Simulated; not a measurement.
# K2F6BNa, r2SCAN: a self-consistent calculation at fixed positions

Program: an electronic-structure code (development build), plane waves with its own PAW datasets. The cell is a slab in vacuum. It was generated, and needn't be a real material.

## Input

Lengths are in Å, energies in eV and positions fractional. Keys for the starting density, mixing and convergence are left out.

```yaml
crystal:
  lattice:
    - [5.81747, 0.0, 0.0]
    - [-3.030868, 5.082548, 0.0]
    - [0.0, 0.0, 20.76783577]
  atoms:
    - { symbol: K, position: [0.629571, 0.364007, 0.46876723] }
    - { symbol: K, position: [0.96174, 0.022244, 0.58710106] }
    - { symbol: F, position: [0.135423, 0.348317, 0.46682126] }
    - { symbol: F, position: [0.092817, 0.843116, 0.46780193] }
    - { symbol: F, position: [0.466221, 0.048908, 0.58480079] }
    - { symbol: F, position: [0.470766, 0.498028, 0.59071325] }
    - { symbol: F, position: [0.959788, 0.501555, 0.58252203] }
    - { symbol: F, position: [0.634996, 0.87333, 0.46155899] }
    - { symbol: B, position: [0.979293, 0.036463, 0.40928675] }
    - { symbol: Na, position: [0.297735, 0.674032, 0.53077471] }
kpoints:
  mp_grid: { grid: [4, 4, 1], shift: [0.0, 0.0, 0.0] }
magnetization:
  spin_polarized: false
scf:
  occupations: { method: fermi_dirac }
  lower_state_search: "off"
hamiltonian:
  pseudopotentials: { kind: paw }
  xc: r2scan
efield:
  axis: 3
  dipole_correction: true
basis:
  ecutwfc: 500
```

## Result

- Free energy: -9587.1063 eV per cell, -958.7106 eV per atom (its zero depends on the PAW datasets)
- Energy extrapolated to zero smearing: -9586.9177 eV per cell
- Valence electrons: 72
- k-points at the start of the run: 10
- Spin: not polarised

Electrons near each atom are the smooth valence density's integral over a sphere (radii in Å: K 1.40, F 0.96, B 1.15, Na 1.40). The spheres may overlap, only waves up to 11 Å⁻¹ are summed, and the values aren't ionic charges.

| Atom | Electrons |
|---|---|
| K 1 | 7.80 |
| K 2 | 7.79 |
| F 3 | 6.63 |
| F 4 | 6.62 |
| F 5 | 6.53 |
| F 6 | 6.53 |
| F 7 | 6.55 |
| F 8 | 6.62 |
| B 9 | 1.82 |
| Na 10 | 8.74 |

Long-wave Fourier components of the smooth valence density, as its integral over the cell times exp(-iG·r), in electrons:

| h k l | d, Å | Re | Im |
|---|---|---|---|
| 0 0 1 | 20.768 | -65.8 | 9.36 |
| 0 0 2 | 10.384 | 49.3 | -14.7 |
| 0 0 3 | 6.923 | -27.6 | 13.6 |
| 0 0 4 | 5.192 | 6.94 | -6.02 |
| 1 -1 0 | 5.101 | -1.56 | 4.33 |
| 0 1 0 | 5.082 | -1.87 | 3.10 |
| 1 0 0 | 4.997 | 0.49 | -5.08 |
| 1 -1 1 | 4.954 | 2.31 | -5.74 |
| 1 -1 -1 | 4.954 | 1.98 | -2.60 |
| 0 1 1 | 4.937 | 2.22 | -5.41 |
| 0 1 -1 | 4.937 | 2.02 | -1.48 |
| 1 0 1 | 4.858 | 1.29 | 3.46 |
| 1 0 -1 | 4.858 | -1.92 | 6.75 |
| 1 -1 2 | 4.579 | -3.64 | 6.88 |

This state isn't known to be the ground state.
